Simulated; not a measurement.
# Cu2ZnSnS4, r2SCAN: a self-consistent calculation at fixed positions

Program: an electronic-structure code (development build), plane waves with its own PAW datasets. The cell is a slab in vacuum. It was generated, and needn't be a real material.

## Input

Lengths are in Å, energies in eV and positions fractional. Keys for the starting density, mixing and convergence are left out.

```yaml
crystal:
  lattice:
    - [10.158115, 0.0, 0.0]
    - [-1.817947, 5.279692, 0.0]
    - [0.0, 0.0, 19.35762883]
  atoms:
    - { symbol: Cu, position: [0.329695, 0.156501, 0.52360978], spin: 1.0 }
    - { symbol: Cu, position: [0.717763, 0.362953, 0.49649569], spin: 1.0 }
    - { symbol: Zn, position: [0.935666, 0.975815, 0.56089663], spin: 0.0 }
    - { symbol: Sn, position: [0.095904, 0.574807, 0.45339223], spin: 0.0 }
    - { symbol: S, position: [0.510043, 0.034095, 0.51178027], spin: 0.0 }
    - { symbol: S, position: [0.895107, 0.199349, 0.47569509], spin: 0.0 }
    - { symbol: S, position: [0.285217, 0.393482, 0.43910337], spin: 0.0 }
    - { symbol: S, position: [0.121103, 0.823907, 0.55754004], spin: 0.0 }
kpoints:
  mp_grid: { grid: [2, 4, 1], shift: [0.0, 0.5, 0.0] }
magnetization:
  spin_polarized: true
scf:
  occupations: { method: fermi_dirac }
hamiltonian:
  pseudopotentials: { kind: paw }
  xc: r2scan
efield:
  axis: 3
  dipole_correction: true
  amplitude: -0.159
basis:
  ecutwfc: 500
```

## Result

- Free energy: -26247.7058 eV per cell, -3280.9632 eV per atom (its zero depends on the PAW datasets)
- Energy extrapolated to zero smearing: -26247.6249 eV per cell
- Valence electrons: 88
- k-points at the start of the run: 4
- Spin: collinear
- Total spin moment of the cell: about -0.2 μB

Electrons near each atom are the smooth valence density's integral over a sphere (radii in Å: Cu 1.40, Zn 1.40, Sn 1.40, S 1.32). The spheres may overlap, only waves up to 11 Å⁻¹ are summed, and the values aren't ionic charges. The spin moments are the program's own, from other spheres that don't overlap.

| Atom | Electrons | Spin moment, μB |
|---|---|---|
| Cu 1 | 18.55 | -0.09 |
| Cu 2 | 18.25 | -0.04 |
| Zn 3 | 11.18 | 0.00 |
| Sn 4 | 12.23 | 0.06 |
| S 5 | 5.19 | -0.17 |
| S 6 | 5.40 | 0.01 |
| S 7 | 5.22 | 0.01 |
| S 8 | 5.35 | 0.04 |

Long-wave Fourier components of the smooth valence density, as its integral over the cell times exp(-iG·r), in electrons:

| h k l | d, Å | Re | Im |
|---|---|---|---|
| 0 0 1 | 19.358 | -84.3 | 2.22 |
| 0 0 2 | 9.679 | 74.1 | -4.22 |
| 1 0 0 | 9.605 | 10.1 | -6.68 |
| 1 0 1 | 8.604 | -9.77 | 6.12 |
| 1 0 -1 | 8.604 | -7.45 | 5.34 |
| 1 0 2 | 6.818 | 6.26 | -3.46 |
| 1 0 -2 | 6.818 | 2.86 | -2.85 |
| 0 0 3 | 6.452 | -59.7 | 5.81 |
| 1 -1 0 | 5.433 | -7.84 | -22.6 |
| 1 0 3 | 5.356 | -0.17 | -0.84 |
| 1 0 -3 | 5.356 | 2.29 | 0.24 |
| 0 1 0 | 5.280 | 3.01 | -24.8 |
| 1 -1 1 | 5.231 | 13.0 | 28.7 |
| 1 -1 -1 | 5.231 | 3.24 | 16.3 |

This state isn't known to be the ground state.
